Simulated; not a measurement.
# Sb2Be2Ca2, a composed functional: a self-consistent calculation at fixed positions

Program: an electronic-structure code (development build), plane waves with its own PAW datasets. The cell is a known structure type with other elements put in, at an estimated volume, with no exact symmetry. It was generated, and needn't be a real material.

## Input

Lengths are in Å, energies in eV and positions fractional. Keys for the starting density, mixing and convergence are left out.

```yaml
crystal:
  lattice:
    - [4.34587685, -0.09645565, 0.03387153]
    - [-2.2564711, 3.7908894, -0.02152741]
    - [0.07617731, -0.01192542, 9.97046474]
  atoms:
    - { symbol: Sb, position: [0.243563, 0.633099, 0.258166] }
    - { symbol: Sb, position: [0.717693, 0.37489, 0.732861] }
    - { symbol: Be, position: [0.246033, 0.619954, 0.713375] }
    - { symbol: Be, position: [0.673188, 0.2831, 0.254378] }
    - { symbol: Ca, position: [0.01292, 0.05328, 0.02518] }
    - { symbol: Ca, position: [0.049645, 0.065225, 0.483563] }
kpoints:
  mp_grid: { grid: [5, 5, 2], shift: [0.5, 0.5, 0.5] }
magnetization:
  spin_polarized: false
scf:
  occupations: { method: fermi_dirac }
  lower_state_search: "off"
hamiltonian:
  pseudopotentials: { kind: paw }
  xc:
    exchange: { pbe: { weight: 1.0, kappa: 1.253, mu: 0.1143 } }
    correlation: pbesol
basis:
  ecutwfc: 420
```

## Result

- Free energy: -16567.1041 eV per cell, -2761.1840 eV per atom (its zero depends on the PAW datasets)
- Energy extrapolated to zero smearing: -16567.0491 eV per cell
- Valence electrons: 54
- k-points at the start of the run: 25
- Spin: not polarised

Electrons near each atom are the smooth valence density's integral over a sphere (radii in Å: Sb 1.40, Be 1.31, Ca 1.40). The spheres may overlap, only waves up to 11 Å⁻¹ are summed, and the values aren't ionic charges.

| Atom | Electrons |
|---|---|
| Sb 1 | 13.32 |
| Sb 2 | 13.31 |
| Be 3 | 2.03 |
| Be 4 | 1.92 |
| Ca 5 | 8.32 |
| Ca 6 | 8.37 |

Long-wave Fourier components of the smooth valence density, as its integral over the cell times exp(-iG·r), in electrons:

| h k l | d, Å | Re | Im |
|---|---|---|---|
| 0 0 1 | 9.970 | -2.80 | -2.53 |
| 0 0 2 | 4.985 | -11.5 | -2.70 |
| 1 -1 0 | 3.830 | -2.48 | 0.29 |
| 0 1 0 | 3.740 | -3.18 | -4.73 |
| 1 0 0 | 3.685 | 10.6 | -2.78 |
| 1 -1 1 | 3.593 | 15.1 | 2.09 |
| 1 -1 -1 | 3.558 | -13.2 | 0.70 |
| 0 1 -1 | 3.504 | -11.2 | 2.95 |
| 0 1 1 | 3.499 | 13.9 | -1.51 |
| 1 0 1 | 3.470 | -18.1 | -2.53 |
| 1 0 -1 | 3.443 | 18.8 | 4.61 |
| 0 0 3 | 3.323 | 4.58 | -4.18 |
| 1 -1 2 | 3.059 | 21.6 | 3.47 |
| 1 -1 -2 | 3.016 | 24.6 | 3.50 |

This state isn't known to be the ground state.
